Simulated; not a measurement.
# Ca2O10RbTa3, a composed functional: a self-consistent calculation at fixed positions

Program: an electronic-structure code (development build), plane waves with its own PAW datasets. The cell is strained, with displaced atoms. It was generated, and needn't be a real material.

## Input

Lengths are in Å, energies in eV and positions fractional. Keys for the starting density, mixing and convergence are left out.

```yaml
crystal:
  lattice:
    - [3.971655, 0.017595, 0.068775]
    - [0.017595, 3.90079, -0.252007]
    - [0.26823, -0.982861, 15.408974]
  atoms:
    - { symbol: Ca, position: [0.498545, 0.504904, 0.146838] }
    - { symbol: Ca, position: [0.476614, 0.506084, 0.849561] }
    - { symbol: O, position: [0.017247, 0.018259, 0.403061] }
    - { symbol: O, position: [0.985453, 0.018643, 0.58767] }
    - { symbol: O, position: [0.992057, 0.509562, 0.267703] }
    - { symbol: O, position: [0.496929, 0.007932, 0.261794] }
    - { symbol: O, position: [0.005523, 0.503849, 0.733631] }
    - { symbol: O, position: [0.510943, 0.988129, 0.731412] }
    - { symbol: O, position: [0.992822, 0.510652, 1.5e-05] }
    - { symbol: O, position: [0.509675, 0.010344, 0.995724] }
    - { symbol: O, position: [0.003794, 0.987349, 0.118331] }
    - { symbol: O, position: [0.995518, 0.987811, 0.875098] }
    - { symbol: Rb, position: [0.527503, 0.479007, 0.505366] }
    - { symbol: Ta, position: [0.978209, 0.992148, 0.001357] }
    - { symbol: Ta, position: [0.99744, 0.016462, 0.278876] }
    - { symbol: Ta, position: [0.996493, 0.999217, 0.7164] }
kpoints:
  mp_grid: { grid: [5, 5, 2], shift: [0.5, 0.5, 0.5] }
magnetization:
  spin_polarized: false
scf:
  occupations: { method: fermi_dirac }
  lower_state_search: "off"
hamiltonian:
  pseudopotentials: { kind: paw }
  xc: { exchange: { rpbe: 0.26, rpw86: 0.74 }, correlation: pbesol }
basis:
  ecutwfc: 420
```

## Result

- Free energy: -42738.0028 eV per cell, -2671.1252 eV per atom (its zero depends on the PAW datasets)
- Energy extrapolated to zero smearing: -42738.0027 eV per cell
- Valence electrons: 128
- k-points at the start of the run: 25
- Spin: not polarised

Electrons near each atom are the smooth valence density's integral over a sphere (radii in Å: Ca 1.40, O 0.95, Rb 1.40, Ta 1.40). The spheres may overlap, only waves up to 11 Å⁻¹ are summed, and the values aren't ionic charges.

| Atom | Electrons |
|---|---|
| Ca 1 | 8.33 |
| Ca 2 | 8.32 |
| O 3 | 5.58 |
| O 4 | 5.55 |
| O 5 | 5.82 |
| O 6 | 5.79 |
| O 7 | 5.81 |
| O 8 | 5.79 |
| O 9 | 5.85 |
| O 10 | 5.83 |
| O 11 | 5.82 |
| O 12 | 5.73 |
| Rb 13 | 7.44 |
| Ta 14 | 12.49 |
| Ta 15 | 11.79 |
| Ta 16 | 11.65 |

Long-wave Fourier components of the smooth valence density, as its integral over the cell times exp(-iG·r), in electrons:

| h k l | d, Å | Re | Im |
|---|---|---|---|
| 0 0 1 | 15.306 | 18.5 | 0.28 |
| 0 0 2 | 7.653 | -12.8 | -1.19 |
| 0 0 3 | 5.102 | 11.6 | 0.78 |
| 1 0 0 | 3.970 | 26.7 | 2.18 |
| 0 1 -1 | 3.878 | 2.78 | 3.41 |
| 0 1 0 | 3.877 | 26.2 | -0.47 |
| 1 0 1 | 3.876 | 1.03 | -0.42 |
| 0 0 4 | 3.827 | 25.6 | -1.32 |
| 1 0 -1 | 3.810 | 1.22 | 0.60 |
| 0 1 -2 | 3.652 | -3.74 | -0.54 |
| 0 1 1 | 3.648 | -0.01 | 2.63 |
| 1 0 2 | 3.576 | -1.69 | 2.63 |
| 1 0 -2 | 3.474 | -4.70 | 1.72 |
| 0 1 -3 | 3.297 | 24.5 | -0.72 |

This state isn't known to be the ground state.
